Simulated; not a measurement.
# PtF6Rb2, PBE: a self-consistent calculation at fixed positions

Program: an electronic-structure code (development build), plane waves with its own PAW datasets. The cell is a known structure type with other elements put in, at an estimated volume. It was generated, and needn't be a real material.

## Input

Lengths are in Å, energies in eV and positions fractional. Keys for the starting density, mixing and convergence are left out.

```yaml
crystal:
  lattice:
    - [0.0, 4.309598, 4.309598]
    - [4.309598, 0.0, 4.309598]
    - [4.309598, 4.309598, 0.0]
  atoms:
    - { symbol: Pt, position: [0.0, 0.0, 0.0] }
    - { symbol: F, position: [0.79, 0.21, 0.21] }
    - { symbol: F, position: [0.21, 0.79, 0.21] }
    - { symbol: F, position: [0.21, 0.79, 0.79] }
    - { symbol: F, position: [0.79, 0.21, 0.79] }
    - { symbol: F, position: [0.21, 0.21, 0.79] }
    - { symbol: F, position: [0.79, 0.79, 0.21] }
    - { symbol: Rb, position: [0.25, 0.25, 0.25] }
    - { symbol: Rb, position: [0.75, 0.75, 0.75] }
kpoints:
  mp_grid: { grid: [4, 4, 4], shift: [0.0, 0.0, 0.0] }
magnetization:
  spin_polarized: false
scf:
  occupations: { method: fermi_dirac }
  lower_state_search: "off"
hamiltonian:
  pseudopotentials: { kind: paw }
  xc: pbe
basis:
  ecutwfc: 420
```

## Result

- Free energy: -23908.6813 eV per cell, -2656.5201 eV per atom (its zero depends on the PAW datasets)
- Energy extrapolated to zero smearing: -23908.6813 eV per cell
- Valence electrons: 78
- k-points at the start of the run: 8
- Spin: not polarised

Electrons near each atom are the smooth valence density's integral over a sphere (radii in Å: Pt 1.40, F 0.96, Rb 1.40). The spheres may overlap, only waves up to 11 Å⁻¹ are summed, and the values aren't ionic charges.

| Atom | Electrons |
|---|---|
| Pt 1 | 19.21 |
| F 2 | 6.82 |
| F 3 | 6.82 |
| F 4 | 6.82 |
| F 5 | 6.82 |
| F 6 | 6.82 |
| F 7 | 6.82 |
| Rb 8 | 7.45 |
| Rb 9 | 7.45 |

Long-wave Fourier components of the smooth valence density, as the integral over the cell of the density times exp(-iG·r), in electrons:

| h k l | d, Å | Re | Im |
|---|---|---|---|
| 0 0 1 | 4.976 | 24.0 | 0.00 |
| 0 1 0 | 4.976 | 24.0 | 0.00 |
| 1 0 0 | 4.976 | 24.0 | 0.00 |
| 1 1 1 | 4.976 | 24.0 | 0.00 |
| 0 1 1 | 4.310 | 15.8 | 0.00 |
| 1 0 1 | 4.310 | 15.8 | 0.00 |
| 1 1 0 | 4.310 | 15.8 | 0.00 |
| 0 1 -1 | 3.047 | 10.9 | 0.00 |
| 1 0 -1 | 3.047 | 10.9 | 0.00 |
| 1 1 2 | 3.047 | 10.9 | 0.00 |
| 1 2 1 | 3.047 | 10.9 | 0.00 |
| 1 -1 0 | 3.047 | 10.9 | 0.00 |
| 2 1 1 | 3.047 | 10.9 | 0.00 |
| 0 1 2 | 2.599 | 7.33 | 0.00 |

This state isn't known to be the ground state.
